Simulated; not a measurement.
# W, RPBE with spin-orbit coupling: a self-consistent calculation at fixed positions

Program: an electronic-structure code (development build), plane waves with its own PAW datasets. The cell matches entry 9006515 of the Crystallography Open Database, at 0.964 times its volume per atom.

## Input

Lengths are in Å, energies in eV and positions fractional. Keys for the starting density, mixing and convergence are left out.

```yaml
crystal:
  lattice:
    - [-1.58676724, 1.58676724, 1.58676724]
    - [1.58676724, -1.58676724, 1.58676724]
    - [1.58676724, 1.58676724, -1.58676724]
  atoms:
    - { symbol: W, position: [0.0, 0.0, 0.0], spin: 1, spin_axis: [0.57735, 0.57735, -0.57735] }
kpoints:
  mp_grid: { grid: [8, 8, 8], shift: [0.0, 0.0, 0.0] }
magnetization:
  noncollinear: true
  spin_orbit: true
scf:
  occupations: { method: fermi_dirac }
hamiltonian:
  pseudopotentials: { kind: paw_fr }
  xc: rpbe
basis:
  ecutwfc: 420
```

## Result

- Free energy: -10422.1852 eV per cell, -10422.1852 eV per atom (its zero depends on the PAW datasets)
- Energy extrapolated to zero smearing: -10422.1817 eV per cell
- Valence electrons: 14
- k-points at the start of the run: 65
- Spin: spinor wavefunctions, with every site's spin moment under 0.01 μB

Electrons near each atom are the smooth valence density's integral over a sphere (radii in Å: W 1.40). The spheres may overlap, only waves up to 11 Å⁻¹ are summed, and the values aren't ionic charges.

| Atom | Electrons |
|---|---|
| W 1 | 12.65 |

Long-wave Fourier components of the smooth valence density, as its integral over the cell times exp(-iG·r), in electrons:

| h k l | d, Å | Re | Im |
|---|---|---|---|
| 0 0 1 | 2.244 | 4.80 | 0.00 |
| 0 1 0 | 2.244 | 4.80 | 0.00 |
| 0 1 -1 | 2.244 | 4.80 | 0.00 |
| 1 0 0 | 2.244 | 4.80 | 0.00 |
| 1 0 -1 | 2.244 | 4.80 | 0.00 |
| 1 -1 0 | 2.244 | 4.80 | 0.00 |
| 1 1 -1 | 1.587 | 2.15 | 0.00 |
| 1 -1 1 | 1.587 | 2.15 | 0.00 |
| 1 -1 -1 | 1.587 | 2.15 | 0.00 |
| 0 1 1 | 1.296 | 1.03 | 0.00 |
| 0 1 -2 | 1.296 | 1.03 | 0.00 |
| 0 2 -1 | 1.296 | 1.03 | 0.00 |
| 1 0 1 | 1.296 | 1.03 | 0.00 |
| 1 0 -2 | 1.296 | 1.03 | 0.00 |

This state isn't known to be the ground state.
